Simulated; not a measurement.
# AuSc, PBE: a self-consistent calculation at fixed positions

Program: an electronic-structure code (development build), plane waves with its own PAW datasets. The cell is a known structure type with other elements put in, then strained and with its atoms displaced. It was generated, and needn't be a real material.

## Input

Lengths are in Å, energies in eV and positions fractional. Keys for the starting density, mixing and convergence are left out.

```yaml
crystal:
  lattice:
    - [3.264738, -0.019903, -0.008207]
    - [-0.019903, 3.448928, -0.048202]
    - [-0.008207, -0.048202, 3.395255]
  atoms:
    - { symbol: Au, position: [0.893209, 0.018869, 0.033005] }
    - { symbol: Sc, position: [0.42666, 0.458021, 0.506085] }
kpoints:
  mp_grid: { grid: [6, 5, 5], shift: [0.0, 0.5, 0.0] }
magnetization:
  spin_polarized: false
scf:
  occupations: { method: fermi_dirac }
  lower_state_search: "off"
hamiltonian:
  pseudopotentials: { kind: paw }
  xc: pbe
basis:
  ecutwfc: 420
```

## Result

- Free energy: -15286.6385 eV per cell, -7643.3193 eV per atom (its zero depends on the PAW datasets)
- Energy extrapolated to zero smearing: -15286.6102 eV per cell
- Valence electrons: 30
- k-points at the start of the run: 76
- Spin: not polarised

Electrons near each atom are the smooth valence density's integral over a sphere (radii in Å: Au 1.40, Sc 1.40). The spheres may overlap, only waves up to 11 Å⁻¹ are summed, and the values aren't ionic charges.

| Atom | Electrons |
|---|---|
| Au 1 | 17.97 |
| Sc 2 | 9.59 |

Long-wave Fourier components of the smooth valence density, as its integral over the cell times exp(-iG·r), in electrons:

| h k l | d, Å | Re | Im |
|---|---|---|---|
| 0 1 0 | 3.448 | 6.22 | -3.42 |
| 0 0 1 | 3.394 | 5.72 | -2.42 |
| 1 0 0 | 3.264 | 3.81 | 4.85 |
| 0 1 -1 | 2.454 | 14.3 | 2.38 |
| 0 1 1 | 2.385 | 13.5 | -1.80 |
| 1 -1 0 | 2.385 | 11.3 | 7.45 |
| 1 0 -1 | 2.359 | 10.1 | 9.29 |
| 1 1 0 | 2.356 | 11.3 | 7.99 |
| 1 0 1 | 2.347 | 12.5 | 6.01 |
| 1 -1 1 | 1.966 | 1.66 | 3.07 |
| 1 1 -1 | 1.957 | 1.96 | 1.85 |
| 1 -1 -1 | 1.937 | -0.26 | 4.59 |
| 1 1 1 | 1.915 | 3.06 | -0.27 |
| 0 2 0 | 1.724 | 7.87 | 0.35 |

This state isn't known to be the ground state.
